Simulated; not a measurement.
# Cl2H2Ca2, r2SCAN: a self-consistent calculation at fixed positions

Program: an electronic-structure code (development build), plane waves with its own PAW datasets. The cell is strained, with displaced atoms. It was generated, and needn't be a real material.

## Input

Lengths are in Å, energies in eV and positions fractional. Keys for the starting density, mixing and convergence are left out.

```yaml
crystal:
  lattice:
    - [3.925541, -0.002717, -0.024928]
    - [-0.002717, 3.818258, 0.000259]
    - [-0.044337, 0.000461, 6.831853]
  atoms:
    - { symbol: Cl, position: [0.206779, 0.277606, 0.593418] }
    - { symbol: Cl, position: [0.794024, 0.81864, 0.34615] }
    - { symbol: H, position: [0.673061, 0.226364, 0.017847] }
    - { symbol: H, position: [0.242691, 0.747323, 0.996226] }
    - { symbol: Ca, position: [0.27413, 0.242823, 0.20188] }
    - { symbol: Ca, position: [0.730971, 0.71054, 0.789936] }
kpoints:
  mp_grid: { grid: [5, 5, 3], shift: [0.0, 0.5, 0.5] }
magnetization:
  spin_polarized: false
scf:
  occupations: { method: fermi_dirac }
  lower_state_search: "off"
hamiltonian:
  pseudopotentials: { kind: paw }
  xc: r2scan
basis:
  ecutwfc: 500
```

## Result

- Free energy: -5851.8951 eV per cell, -975.3159 eV per atom (its zero depends on the PAW datasets)
- Energy extrapolated to zero smearing: -5851.8951 eV per cell
- Valence electrons: 36
- k-points at the start of the run: 38
- Spin: not polarised

Electrons near each atom are the smooth valence density's integral over a sphere (radii in Å: Cl 1.28, H 0.66, Ca 1.40). The spheres may overlap, only waves up to 11 Å⁻¹ are summed, and the values aren't ionic charges.

| Atom | Electrons |
|---|---|
| Cl 1 | 6.29 |
| Cl 2 | 6.31 |
| H 3 | 0.68 |
| H 4 | 0.66 |
| Ca 5 | 8.47 |
| Ca 6 | 8.31 |

Long-wave Fourier components of the smooth valence density, as its integral over the cell times exp(-iG·r), in electrons:

| h k l | d, Å | Re | Im |
|---|---|---|---|
| 0 0 1 | 6.831 | -1.93 | -1.69 |
| 1 0 0 | 3.925 | 0.34 | -0.12 |
| 0 1 0 | 3.818 | -0.08 | -0.58 |
| 1 0 -1 | 3.422 | 3.64 | 0.77 |
| 0 0 2 | 3.416 | -8.54 | -0.63 |
| 1 0 1 | 3.385 | -8.46 | 0.56 |
| 0 1 1 | 3.333 | -6.89 | -2.66 |
| 0 1 -1 | 3.333 | 5.78 | 4.44 |
| 1 -1 0 | 2.739 | 14.6 | -0.16 |
| 1 1 0 | 2.735 | -14.0 | 0.91 |
| 1 0 -2 | 2.593 | 10.7 | -2.55 |
| 1 0 2 | 2.561 | -8.92 | -2.04 |
| 1 -1 -1 | 2.550 | -1.70 | -1.20 |
| 1 1 -1 | 2.547 | -1.64 | -0.98 |

This state isn't known to be the ground state.
